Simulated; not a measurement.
# Sn, r2SCAN: a self-consistent calculation at fixed positions

Program: an electronic-structure code (development build), plane waves with its own PAW datasets. The system is an isolated atom, molecule or cluster in a periodic box.

## Input

Lengths are in Å, energies in eV and positions fractional. Keys for the starting density, mixing and convergence are left out.

```yaml
crystal:
  lattice:
    - [8.462127, 0.0, 0.0]
    - [0.0, 10.17348, 0.0]
    - [0.0, 0.0, 8.311235]
  atoms:
    - { symbol: Sn, position: [0.519112, 0.837381, 0.792425] }
kpoints:
  mp_grid: { grid: [1, 1, 1], shift: [0.0, 0.0, 0.0] }
magnetization:
  spin_polarized: false
scf:
  occupations: { method: fermi_dirac, width: 0.029 }
  lower_state_search: "off"
hamiltonian:
  pseudopotentials: { kind: paw }
  xc: r2scan
basis:
  ecutwfc: 500
```

## Result

- Free energy: -6034.3943 eV per cell, -6034.3943 eV per atom (its zero depends on the PAW datasets)
- Energy extrapolated to zero smearing: -6034.3391 eV per cell
- Valence electrons: 14
- k-points at the start of the run: 1
- Spin: not polarised

Electrons near each atom are the smooth valence density's integral over a sphere (radii in Å: Sn 1.40). The spheres may overlap, only waves up to 11 Å⁻¹ are summed, and the values aren't ionic charges.

| Atom | Electrons |
|---|---|
| Sn 1 | 11.95 |

Long-wave Fourier components of the smooth valence density, as its integral over the cell times exp(-iG·r), in electrons:

| h k l | d, Å | Re | Im |
|---|---|---|---|
| 0 1 0 | 10.174 | 6.85 | 11.2 |
| 1 0 0 | 8.462 | -12.7 | 1.53 |
| 0 0 1 | 8.311 | 3.37 | 12.3 |
| 1 1 0 | 6.506 | -7.50 | -9.48 |
| 1 -1 0 | 6.506 | -5.03 | 11.0 |
| 0 1 1 | 6.436 | -8.27 | 8.78 |
| 0 1 -1 | 6.436 | 11.6 | -3.36 |
| 1 0 1 | 5.930 | -4.45 | -10.9 |
| 1 0 -1 | 5.930 | -1.72 | 11.7 |
| 1 1 1 | 5.123 | 6.63 | -9.00 |
| 1 1 -1 | 5.123 | -10.3 | 4.38 |
| 1 -1 1 | 5.123 | -11.0 | -1.81 |
| 1 -1 -1 | 5.123 | 8.59 | 7.16 |
| 0 2 0 | 5.087 | -5.05 | 9.87 |

This state isn't known to be the ground state.
